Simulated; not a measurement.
# Ir6Sn5B2, r2SCAN: a self-consistent calculation at fixed positions

Program: an electronic-structure code (development build), plane waves with its own PAW datasets. The cell is strained, with displaced atoms. It was generated, and needn't be a real material.

## Input

Lengths are in Å, energies in eV and positions fractional. Keys for the starting density, mixing and convergence are left out.

```yaml
crystal:
  lattice:
    - [6.63635, -0.051619, -0.044761]
    - [-3.362878, 5.775095, 0.018785]
    - [-0.037984, -0.003523, 5.532596]
  atoms:
    - { symbol: Ir, position: [0.264986, 0.015467, 0.249771] }
    - { symbol: Ir, position: [0.748129, 0.75105, 0.759224] }
    - { symbol: Ir, position: [0.004967, 0.259403, 0.249191] }
    - { symbol: Ir, position: [0.256538, 0.002845, 0.735877] }
    - { symbol: Ir, position: [0.728754, 0.747493, 0.248749] }
    - { symbol: Ir, position: [0.00539, 0.238656, 0.755299] }
    - { symbol: Sn, position: [0.327868, 0.664388, 0.502276] }
    - { symbol: Sn, position: [0.657774, 0.313334, 0.477181] }
    - { symbol: Sn, position: [0.992129, 0.591795, 0.006812] }
    - { symbol: Sn, position: [0.609407, 0.011567, 0.993227] }
    - { symbol: Sn, position: [0.41044, 0.40396, 0.003163] }
    - { symbol: B, position: [0.002971, 0.991652, 0.022229] }
    - { symbol: B, position: [0.996409, 0.003962, 0.487378] }
kpoints:
  mp_grid: { grid: [3, 3, 3], shift: [0.0, 0.5, 0.0] }
magnetization:
  spin_polarized: false
scf:
  occupations: { method: fermi_dirac, width: 0.0412 }
  lower_state_search: "off"
hamiltonian:
  pseudopotentials: { kind: paw }
  xc: r2scan
basis:
  ecutwfc: 500
```

## Result

- Free energy: -102201.6553 eV per cell, -7861.6658 eV per atom (its zero depends on the PAW datasets)
- Energy extrapolated to zero smearing: -102201.6392 eV per cell
- Valence electrons: 178
- k-points at the start of the run: 14
- Spin: not polarised

Electrons near each atom are the smooth valence density's integral over a sphere (radii in Å: Ir 1.40, Sn 1.40, B 1.15). The spheres may overlap, only waves up to 11 Å⁻¹ are summed, and the values aren't ionic charges.

| Atom | Electrons |
|---|---|
| Ir 1 | 16.42 |
| Ir 2 | 16.30 |
| Ir 3 | 16.39 |
| Ir 4 | 16.25 |
| Ir 5 | 16.37 |
| Ir 6 | 16.34 |
| Sn 7 | 12.23 |
| Sn 8 | 12.26 |
| Sn 9 | 12.40 |
| Sn 10 | 12.52 |
| Sn 11 | 12.56 |
| B 12 | 3.42 |
| B 13 | 3.30 |

Long-wave Fourier components of the smooth valence density, as its integral over the cell times exp(-iG·r), in electrons:

| h k l | d, Å | Re | Im |
|---|---|---|---|
| 1 -1 0 | 5.786 | 14.7 | 1.59 |
| 0 1 0 | 5.749 | 15.5 | -3.38 |
| 1 0 0 | 5.709 | 10.6 | 0.23 |
| 0 0 1 | 5.532 | 11.8 | -2.30 |
| 1 -1 -1 | 4.021 | 5.90 | -0.96 |
| 1 0 -1 | 3.998 | 3.49 | 1.97 |
| 0 1 -1 | 3.989 | 3.51 | -2.82 |
| 0 1 1 | 3.983 | -0.99 | 3.01 |
| 1 -1 1 | 3.977 | 4.77 | 2.03 |
| 1 0 1 | 3.948 | 5.26 | 5.71 |
| 1 -2 0 | 3.341 | -10.3 | -26.5 |
| 2 -1 0 | 3.318 | -14.9 | 27.0 |
| 1 1 0 | 3.296 | -15.1 | -24.4 |
| 2 -2 0 | 2.893 | -10.4 | 4.13 |

This state isn't known to be the ground state.
